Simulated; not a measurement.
# Bi2O9PbNb2, PBE: a self-consistent calculation at fixed positions

Program: an electronic-structure code (development build), plane waves with its own PAW datasets. The cell is strained, with displaced atoms. It was generated, and needn't be a real material.

## Input

Lengths are in Å, energies in eV and positions fractional. Keys for the starting density, mixing and convergence are left out.

```yaml
crystal:
  lattice:
    - [-2.691481, 2.645461, -0.063231]
    - [2.854026, -0.131127, 11.937897]
    - [2.760525, 2.714367, -0.008151]
  atoms:
    - { symbol: Bi, position: [0.206172, 0.404303, 0.769402] }
    - { symbol: Bi, position: [0.809263, 0.599171, 0.212062] }
    - { symbol: O, position: [0.240813, 0.498897, 0.252948] }
    - { symbol: O, position: [0.504751, 0.997159, 0.502819] }
    - { symbol: Pb, position: [0.991106, 0.998258, 0.995235] }
    - { symbol: O, position: [0.080984, 0.17662, 0.408564] }
    - { symbol: O, position: [0.405699, 0.823645, 0.089146] }
    - { symbol: Nb, position: [0.425257, 0.821525, 0.582116] }
    - { symbol: Nb, position: [0.575228, 0.174093, 0.419054] }
    - { symbol: O, position: [0.333612, 0.648993, 0.672916] }
    - { symbol: O, position: [0.661043, 0.351033, 0.335114] }
    - { symbol: O, position: [0.912027, 0.821952, 0.58829] }
    - { symbol: O, position: [0.589711, 0.173455, 0.910533] }
    - { symbol: O, position: [0.747511, 0.497513, 0.75089] }
kpoints:
  mp_grid: { grid: [5, 2, 5], shift: [0.5, 0.0, 0.0] }
magnetization:
  spin_polarized: false
scf:
  occupations: { method: fermi_dirac }
  lower_state_search: "off"
hamiltonian:
  pseudopotentials: { kind: paw }
  xc: pbe
basis:
  ecutwfc: 420
```

## Result

- Free energy: -50912.8698 eV per cell, -3636.6336 eV per atom (its zero depends on the PAW datasets)
- Energy extrapolated to zero smearing: -50912.8641 eV per cell
- Valence electrons: 124
- k-points at the start of the run: 26
- Spin: not polarised

Electrons near each atom are the smooth valence density's integral over a sphere (radii in Å: Bi 1.40, O 0.95, Pb 1.40, Nb 1.40). The spheres may overlap, only waves up to 11 Å⁻¹ are summed, and the values aren't ionic charges.

| Atom | Electrons |
|---|---|
| Bi 1 | 12.80 |
| Bi 2 | 12.72 |
| O 3 | 5.75 |
| O 4 | 5.72 |
| Pb 5 | 11.83 |
| O 6 | 5.86 |
| O 7 | 5.81 |
| Nb 8 | 12.40 |
| Nb 9 | 12.32 |
| O 10 | 5.60 |
| O 11 | 5.58 |
| O 12 | 5.87 |
| O 13 | 5.81 |
| O 14 | 5.75 |

Long-wave Fourier components of the smooth valence density, as its integral over the cell times exp(-iG·r), in electrons:

| h k l | d, Å | Re | Im |
|---|---|---|---|
| 0 1 0 | 11.905 | -1.45 | 0.58 |
| 0 2 0 | 5.953 | 7.06 | 0.02 |
| 0 3 0 | 3.968 | -17.5 | -1.04 |
| 0 0 1 | 3.824 | -11.9 | 0.68 |
| 0 1 1 | 3.818 | -5.56 | 0.67 |
| 1 -1 0 | 3.745 | -8.15 | 0.68 |
| 1 0 0 | 3.706 | -9.18 | 0.37 |
| 0 1 -1 | 3.486 | 1.41 | 0.79 |
| 0 2 1 | 3.473 | -0.25 | -0.40 |
| 1 -2 0 | 3.453 | 1.17 | 1.04 |
| 1 1 0 | 3.362 | -0.84 | 1.58 |
| 0 2 -1 | 3.011 | 24.6 | -1.44 |
| 1 -3 0 | 3.007 | 23.9 | -0.54 |
| 0 3 1 | 2.997 | 24.7 | 1.30 |

This state isn't known to be the ground state.
